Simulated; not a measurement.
# BeCo, PBE: a self-consistent calculation at fixed positions

Program: an electronic-structure code (development build), plane waves with its own PAW datasets. The cell is strained, with displaced atoms. It was generated, and needn't be a real material.

## Input

Lengths are in Å, energies in eV and positions fractional. Keys for the starting density, mixing and convergence are left out.

```yaml
crystal:
  lattice:
    - [2.573384, 0.001565, -0.003465]
    - [0.001565, 2.577037, -0.001023]
    - [-0.003465, -0.001023, 2.578128]
  atoms:
    - { symbol: Be, position: [0.000357, 0.01869, 0.893543] }
    - { symbol: Co, position: [0.413446, 0.535216, 0.463572] }
kpoints:
  mp_grid: { grid: [7, 7, 7], shift: [0.0, 0.5, 0.0] }
magnetization:
  spin_polarized: false
scf:
  occupations: { method: fermi_dirac }
  lower_state_search: "off"
hamiltonian:
  pseudopotentials: { kind: paw }
  xc: pbe
basis:
  ecutwfc: 420
```

## Result

- Free energy: -5219.1836 eV per cell, -2609.5918 eV per atom (its zero depends on the PAW datasets)
- Energy extrapolated to zero smearing: -5219.1521 eV per cell
- Valence electrons: 19
- k-points at the start of the run: 172
- Spin: not polarised

Electrons near each atom are the smooth valence density's integral over a sphere (radii in Å: Be 1.31, Co 1.39). The spheres may overlap, only waves up to 11 Å⁻¹ are summed, and the values aren't ionic charges.

| Atom | Electrons |
|---|---|
| Be 1 | 2.94 |
| Co 2 | 17.34 |

Long-wave Fourier components of the smooth valence density, as its integral over the cell times exp(-iG·r), in electrons:

| h k l | d, Å | Re | Im |
|---|---|---|---|
| 0 0 1 | 2.578 | -11.0 | -2.33 |
| 0 1 0 | 2.577 | -10.9 | 2.50 |
| 1 0 0 | 2.573 | -9.46 | -6.03 |
| 1 0 -1 | 1.824 | 8.29 | 2.69 |
| 0 1 -1 | 1.823 | 7.86 | -3.81 |
| 1 1 0 | 1.822 | 8.29 | 2.76 |
| 0 1 1 | 1.822 | 8.72 | 0.07 |
| 1 -1 0 | 1.820 | 6.29 | 6.03 |
| 1 0 1 | 1.819 | 6.26 | 6.10 |
| 1 1 -1 | 1.490 | -7.05 | -0.60 |
| 1 -1 -1 | 1.488 | -6.10 | -3.53 |
| 1 1 1 | 1.486 | -6.02 | -3.71 |
| 1 -1 1 | 1.486 | -3.87 | -5.91 |
| 0 0 2 | 1.289 | 5.09 | 2.46 |

This state isn't known to be the ground state.
